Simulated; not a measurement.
# Ti4Se4, a composed functional: a self-consistent calculation at fixed positions

Program: an electronic-structure code (development build), plane waves with its own PAW datasets. The cell is strained, with displaced atoms. It was generated, and needn't be a real material.

## Input

Lengths are in Å, energies in eV and positions fractional. Keys for the starting density, mixing and convergence are left out.

```yaml
crystal:
  lattice:
    - [5.368407, 2.918446, 0.034761]
    - [-1.850683, 3.024471, -0.006768]
    - [3.645839, -0.045718, 6.337089]
  atoms:
    - { symbol: Ti, position: [0.017153, 0.955721, 0.977284] }
    - { symbol: Ti, position: [0.532761, 0.517193, 0.976952] }
    - { symbol: Ti, position: [0.24547, 0.746869, 0.49656] }
    - { symbol: Ti, position: [0.74639, 0.235264, 0.496154] }
    - { symbol: Se, position: [0.022888, 0.604359, 0.247955] }
    - { symbol: Se, position: [0.561544, 0.110607, 0.231864] }
    - { symbol: Se, position: [0.46211, 0.910039, 0.755384] }
    - { symbol: Se, position: [0.934821, 0.37863, 0.766866] }
kpoints:
  mp_grid: { grid: [4, 5, 3], shift: [0.0, 0.5, 0.0] }
magnetization:
  spin_polarized: false
scf:
  occupations: { method: fermi_dirac }
  lower_state_search: "off"
hamiltonian:
  pseudopotentials: { kind: paw }
  xc:
    exchange: { pbe: { weight: 1.0, kappa: 0.952, mu: 0.2145 } }
    correlation: lda
basis:
  ecutwfc: 420
```

## Result

- Free energy: -32121.9918 eV per cell, -4015.2490 eV per atom (its zero depends on the PAW datasets)
- Energy extrapolated to zero smearing: -32121.8604 eV per cell
- Valence electrons: 112
- k-points at the start of the run: 31
- Spin: not polarised

Electrons near each atom are the smooth valence density's integral over a sphere (radii in Å: Ti 1.40, Se 1.40). The spheres may overlap, only waves up to 11 Å⁻¹ are summed, and the values aren't ionic charges.

| Atom | Electrons |
|---|---|
| Ti 1 | 11.23 |
| Ti 2 | 11.32 |
| Ti 3 | 10.91 |
| Ti 4 | 11.12 |
| Se 5 | 15.39 |
| Se 6 | 15.40 |
| Se 7 | 15.50 |
| Se 8 | 15.59 |

Long-wave Fourier components of the smooth valence density, as its integral over the cell times exp(-iG·r), in electrons:

| h k l | d, Å | Re | Im |
|---|---|---|---|
| 0 0 1 | 6.316 | 3.66 | 2.54 |
| 1 0 1 | 5.519 | 0.58 | 0.22 |
| 1 0 0 | 5.471 | 0.34 | 6.58 |
| 1 0 2 | 3.484 | -0.11 | 0.02 |
| 1 0 -1 | 3.448 | -1.01 | 3.21 |
| 0 1 -1 | 3.413 | -1.54 | -0.09 |
| 0 1 0 | 3.407 | 1.47 | 0.96 |
| 0 0 2 | 3.158 | -14.8 | 5.44 |
| 1 -1 1 | 3.133 | 11.1 | -2.23 |
| 2 0 1 | 3.051 | 7.79 | -2.46 |
| 1 1 0 | 2.997 | 4.29 | -0.29 |
| 1 -1 2 | 2.817 | 36.5 | 1.54 |
| 1 -1 0 | 2.797 | -39.2 | -4.28 |
| 2 0 2 | 2.759 | -36.7 | -3.66 |

This state isn't known to be the ground state.
